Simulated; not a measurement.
# Tl3PbCs, PBE: a self-consistent calculation at fixed positions

Program: an electronic-structure code (development build), plane waves with its own PAW datasets. The cell is a known structure type with other elements put in, at an estimated volume. It was generated, and needn't be a real material.

## Input

Lengths are in Å, energies in eV and positions fractional. Keys for the starting density, mixing and convergence are left out.

```yaml
crystal:
  lattice:
    - [5.817256, 0.0, 0.0]
    - [0.0, 5.817256, 0.0]
    - [0.0, 0.0, 5.817256]
  atoms:
    - { symbol: Tl, position: [0.0, 0.5, 0.5] }
    - { symbol: Tl, position: [0.5, 0.0, 0.5] }
    - { symbol: Tl, position: [0.5, 0.5, 0.0] }
    - { symbol: Pb, position: [0.5, 0.5, 0.5] }
    - { symbol: Cs, position: [0.0, 0.0, 0.0] }
kpoints:
  mp_grid: { grid: [3, 3, 3], shift: [0.0, 0.0, 0.0] }
magnetization:
  spin_polarized: false
scf:
  occupations: { method: tetrahedron }
  lower_state_search: "off"
hamiltonian:
  pseudopotentials: { kind: paw }
  xc: pbe
basis:
  ecutwfc: 420
```

## Result

- Free energy: -51907.9813 eV per cell, -10381.5963 eV per atom (its zero depends on the PAW datasets)
- Valence electrons: 62
- k-points at the start of the run: 4
- Spin: not polarised

Electrons near each atom are the smooth valence density's integral over a sphere (radii in Å: Tl 1.40, Pb 1.40, Cs 1.40). The spheres may overlap, only waves up to 11 Å⁻¹ are summed, and the values aren't ionic charges.

| Atom | Electrons |
|---|---|
| Tl 1 | 11.30 |
| Tl 2 | 11.30 |
| Tl 3 | 11.30 |
| Pb 4 | 12.14 |
| Cs 5 | 6.69 |

Long-wave Fourier components of the smooth valence density, as its integral over the cell times exp(-iG·r), in electrons:

| h k l | d, Å | Re | Im |
|---|---|---|---|
| 0 0 1 | 5.817 | -15.9 | 0.00 |
| 0 1 0 | 5.817 | -15.9 | 0.00 |
| 1 0 0 | 5.817 | -15.9 | 0.00 |
| 0 1 1 | 4.113 | 5.44 | 0.00 |
| 0 1 -1 | 4.113 | 5.44 | 0.00 |
| 1 0 1 | 4.113 | 5.44 | 0.00 |
| 1 0 -1 | 4.113 | 5.44 | 0.00 |
| 1 1 0 | 4.113 | 5.44 | 0.00 |
| 1 -1 0 | 4.113 | 5.44 | 0.00 |
| 1 1 1 | 3.359 | 18.5 | 0.00 |
| 1 1 -1 | 3.359 | 18.5 | 0.00 |
| 1 -1 1 | 3.359 | 18.5 | 0.00 |
| 1 -1 -1 | 3.359 | 18.5 | 0.00 |
| 0 0 2 | 2.909 | 30.0 | 0.00 |

This state isn't known to be the ground state.
